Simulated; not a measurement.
# ReO6MgSr2, PBE: a self-consistent calculation at fixed positions

Program: an electronic-structure code (development build), plane waves with its own PAW datasets. The cell is strained, with displaced atoms. It was generated, and needn't be a real material.

## Input

Lengths are in Å, energies in eV and positions fractional. Keys for the starting density, mixing and convergence are left out.

```yaml
crystal:
  lattice:
    - [-0.001353, 5.47712, -0.008286]
    - [5.456589, -0.001353, 0.04935]
    - [2.692524, 2.743776, -3.844868]
  atoms:
    - { symbol: Re, position: [0.984102, 0.971738, 0.006118] }
    - { symbol: O, position: [0.279906, 0.252572, 0.001547] }
    - { symbol: O, position: [0.217666, 0.743151, 0.027964] }
    - { symbol: O, position: [0.749506, 0.732574, 0.020499] }
    - { symbol: O, position: [0.781916, 0.2549, 0.932942] }
    - { symbol: Mg, position: [0.480773, 0.480693, 0.015478] }
    - { symbol: O, position: [0.254244, 0.235341, 0.566749] }
    - { symbol: O, position: [0.704943, 0.731173, 0.510554] }
    - { symbol: Sr, position: [0.733576, 0.251669, 0.496429] }
    - { symbol: Sr, position: [0.228278, 0.743907, 0.513275] }
kpoints:
  mp_grid: { grid: [4, 4, 5], shift: [0.0, 0.5, 0.5] }
magnetization:
  spin_polarized: false
scf:
  occupations: { method: fermi_dirac }
  lower_state_search: "off"
hamiltonian:
  pseudopotentials: { kind: paw }
  xc: pbe
total_charge: 1
basis:
  ecutwfc: 420
```

## Result

- Free energy: -23304.7554 eV per cell, -2330.4755 eV per atom (its zero depends on the PAW datasets)
- Energy extrapolated to zero smearing: -23304.7551 eV per cell
- Valence electrons: 80
- k-points at the start of the run: 40
- Spin: not polarised

Electrons near each atom are the smooth valence density's integral over a sphere (radii in Å: Re 1.40, O 0.95, Mg 1.40, Sr 1.40). The spheres may overlap, only waves up to 11 Å⁻¹ are summed, and the values aren't ionic charges.

| Atom | Electrons |
|---|---|
| Re 1 | 15.29 |
| O 2 | 5.72 |
| O 3 | 5.81 |
| O 4 | 5.83 |
| O 5 | 5.74 |
| Mg 6 | 10.56 |
| O 7 | 5.86 |
| O 8 | 5.71 |
| Sr 9 | 8.07 |
| Sr 10 | 8.04 |

Long-wave Fourier components of the smooth valence density, as its integral over the cell times exp(-iG·r), in electrons:

| h k l | d, Å | Re | Im |
|---|---|---|---|
| 0 1 0 | 4.496 | 0.92 | 0.72 |
| 1 0 1 | 4.475 | 5.04 | -0.14 |
| 1 0 0 | 4.463 | 2.24 | -0.04 |
| 0 1 1 | 4.420 | 6.70 | 1.11 |
| 1 -1 0 | 3.866 | 15.9 | -3.19 |
| 0 0 1 | 3.865 | 15.8 | 2.14 |
| 1 1 1 | 3.865 | 14.9 | 4.70 |
| 1 -1 1 | 2.754 | 14.4 | -1.88 |
| 1 1 0 | 2.748 | 13.5 | 3.26 |
| 2 0 1 | 2.739 | 12.9 | 5.09 |
| 0 2 1 | 2.728 | 13.4 | 1.67 |
| 1 1 2 | 2.718 | 14.2 | 7.80 |
| 1 -1 -1 | 2.713 | 14.8 | -0.35 |
| 0 1 -1 | 2.346 | -4.39 | -0.33 |

This state isn't known to be the ground state.
